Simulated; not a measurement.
# Cd2Ge2Li4S7Se, a composed functional: a self-consistent calculation at fixed positions

Program: an electronic-structure code (development build), plane waves with its own PAW datasets. The cell is a crystal's, with a point defect. It was generated, and needn't be a real material.

## Input

Lengths are in Å, energies in eV and positions fractional. Keys for the starting density, mixing and convergence are left out.

```yaml
crystal:
  lattice:
    - [7.76915, 0.003805, 0.005242]
    - [0.003369, 6.912047, 0.016933]
    - [0.004315, 0.015744, 6.402015]
  atoms:
    - { symbol: Cd, position: [0.980269, 0.863604, 0.394812] }
    - { symbol: Cd, position: [0.494023, 0.157151, 0.891124] }
    - { symbol: Ge, position: [0.499996, 0.809663, 0.382763] }
    - { symbol: Ge, position: [0.017976, 0.143973, 0.891104] }
    - { symbol: Li, position: [0.77874, 0.694942, 0.872412] }
    - { symbol: Li, position: [0.762516, 0.331288, 0.37786] }
    - { symbol: Li, position: [0.236754, 0.67213, 0.84059] }
    - { symbol: Li, position: [0.244824, 0.359944, 0.368091] }
    - { symbol: S, position: [0.989671, 0.901884, 0.797681] }
    - { symbol: S, position: [0.532033, 0.149488, 0.267432] }
    - { symbol: S, position: [0.730014, 0.675081, 0.218471] }
    - { symbol: S, position: [0.766646, 0.32942, 0.757617] }
    - { symbol: Se, position: [0.256231, 0.669973, 0.266844] }
    - { symbol: S, position: [0.233094, 0.337427, 0.740984] }
    - { symbol: S, position: [0.502651, 0.800353, 0.699399] }
    - { symbol: S, position: [0.981385, 0.158518, 0.19855] }
kpoints:
  mp_grid: { grid: [3, 3, 3], shift: [0.0, 0.5, 0.0] }
magnetization:
  spin_polarized: false
scf:
  occupations: { method: cold, width: 0.0943 }
  lower_state_search: "off"
hamiltonian:
  pseudopotentials: { kind: paw }
  xc: { exchange: rpw86, correlation: pbe }
basis:
  ecutwfc: 420
```

## Result

- Free energy: -38006.6472 eV per cell, -2375.4155 eV per atom (its zero depends on the PAW datasets)
- Energy extrapolated to zero smearing: -38006.6472 eV per cell
- Valence electrons: 138
- k-points at the start of the run: 14
- Spin: not polarised

Electrons near each atom are the smooth valence density's integral over a sphere (radii in Å: Cd 1.40, Ge 1.40, Li 1.40, S 1.32, Se 1.40). The spheres may overlap, only waves up to 11 Å⁻¹ are summed, and the values aren't ionic charges.

| Atom | Electrons |
|---|---|
| Cd 1 | 18.80 |
| Cd 2 | 18.72 |
| Ge 3 | 13.44 |
| Ge 4 | 14.12 |
| Li 5 | 3.02 |
| Li 6 | 2.91 |
| Li 7 | 2.77 |
| Li 8 | 2.89 |
| S 9 | 6.01 |
| S 10 | 5.34 |
| S 11 | 5.37 |
| S 12 | 5.31 |
| Se 13 | 15.21 |
| S 14 | 5.35 |
| S 15 | 5.56 |
| S 16 | 5.70 |

Long-wave Fourier components of the smooth valence density, as its integral over the cell times exp(-iG·r), in electrons:

| h k l | d, Å | Re | Im |
|---|---|---|---|
| 1 0 0 | 7.769 | 0.59 | -7.35 |
| 0 1 0 | 6.912 | 26.5 | 8.63 |
| 0 0 1 | 6.402 | 0.15 | -9.35 |
| 1 1 0 | 5.167 | 12.6 | 10.1 |
| 1 -1 0 | 5.162 | 0.29 | 3.45 |
| 1 0 1 | 4.944 | -9.25 | -3.12 |
| 1 0 -1 | 4.937 | 1.81 | 3.25 |
| 0 1 1 | 4.708 | 36.4 | -27.3 |
| 0 1 -1 | 4.685 | -30.3 | -37.3 |
| 1 1 1 | 4.030 | -1.97 | -12.7 |
| 1 -1 -1 | 4.024 | -10.1 | -10.9 |
| 1 -1 1 | 4.013 | 5.66 | -0.56 |
| 1 1 -1 | 4.012 | -10.7 | 12.0 |
| 2 0 0 | 3.885 | 34.2 | 2.92 |

This state isn't known to be the ground state.
